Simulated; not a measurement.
# TmF3Rb, PBE +U with spin-orbit coupling: a self-consistent calculation at fixed positions

Program: an electronic-structure code (development build), plane waves with its own PAW datasets. The cell is a known structure type with other elements put in, at an estimated volume, with no exact symmetry. It was generated, and needn't be a real material.

## Input

Lengths are in Å, energies in eV and positions fractional. Keys for the starting density, mixing and convergence are left out.

```yaml
crystal:
  lattice:
    - [4.79396068, 0.0, 0.0]
    - [0.0, 4.79396068, 0.0]
    - [0.0, 0.0, 4.79396068]
  atoms:
    - { symbol: Tm, position: [0.014098626, 0.996702287, 0.021844264] }
    - { symbol: F, position: [0.507281785, 0.979076778, 0.021841477] }
    - { symbol: F, position: [0.019678469, 0.504849475, 0.992952439] }
    - { symbol: F, position: [0.995540109, 0.01462366, 0.480735702] }
    - { symbol: Rb, position: [0.486875203, 0.495970487, 0.50301965] }
kpoints:
  mp_grid: { grid: [4, 4, 4], shift: [0.5, 0.5, 0.5] }
magnetization:
  noncollinear: true
  spin_orbit: true
scf:
  occupations: { method: fermi_dirac }
hamiltonian:
  pseudopotentials: { kind: paw_fr }
  xc: pbe
  hubbard:
    projectors: all-electron-ortho-atomic
    sites: [{ species: Tm, l: f, u_eff: 5.85 }]
basis:
  ecutwfc: 420
```

## Result

- Free energy: -18625.9311 eV per cell, -3725.1862 eV per atom (its zero depends on the PAW datasets)
- Energy extrapolated to zero smearing: -18625.8641 eV per cell
- Valence electrons: 53
- k-points at the start of the run: 32
- Spin: spinor wavefunctions, with every site's spin moment under 0.01 μB

Electrons near each atom are the smooth valence density's integral over a sphere (radii in Å: Tm 1.40, F 0.96, Rb 1.40). The spheres may overlap, only waves up to 11 Å⁻¹ are summed, and the values aren't ionic charges.

| Atom | Electrons |
|---|---|
| Tm 1 | 20.86 |
| F 2 | 6.68 |
| F 3 | 6.67 |
| F 4 | 6.69 |
| Rb 5 | 7.42 |

Eigenvalues of the Hubbard occupation matrices (spin and orbital together):

- Tm 1 4f: 0.38 0.38 1.00 1.00 1.00 1.00 1.00 1.00 1.00 1.00 1.00 1.00 1.00 1.00

Long-wave Fourier components of the smooth valence density, as its integral over the cell times exp(-iG·r), in electrons:

| h k l | d, Å | Re | Im |
|---|---|---|---|
| 0 0 1 | 4.794 | 19.2 | -3.90 |
| 0 1 0 | 4.794 | 19.3 | 0.70 |
| 1 0 0 | 4.794 | 19.3 | -2.54 |
| 0 1 1 | 3.390 | 15.7 | -2.22 |
| 0 1 -1 | 3.390 | 15.5 | 6.13 |
| 1 0 1 | 3.390 | 15.5 | -3.75 |
| 1 0 -1 | 3.390 | 15.7 | 0.32 |
| 1 1 0 | 3.390 | 15.8 | -0.61 |
| 1 -1 0 | 3.390 | 15.7 | 0.73 |
| 1 1 1 | 2.768 | -4.68 | -2.87 |
| 1 1 -1 | 2.768 | -4.10 | 1.42 |
| 1 -1 1 | 2.768 | -4.45 | -3.21 |
| 1 -1 -1 | 2.768 | -4.37 | 1.08 |
| 0 0 2 | 2.397 | 30.1 | -3.54 |

A later search on this cell and these settings reached a state 275 meV per atom lower, so the state above isn't the ground state. An open f shell has many self-consistent states, and a run often ends in a higher one.
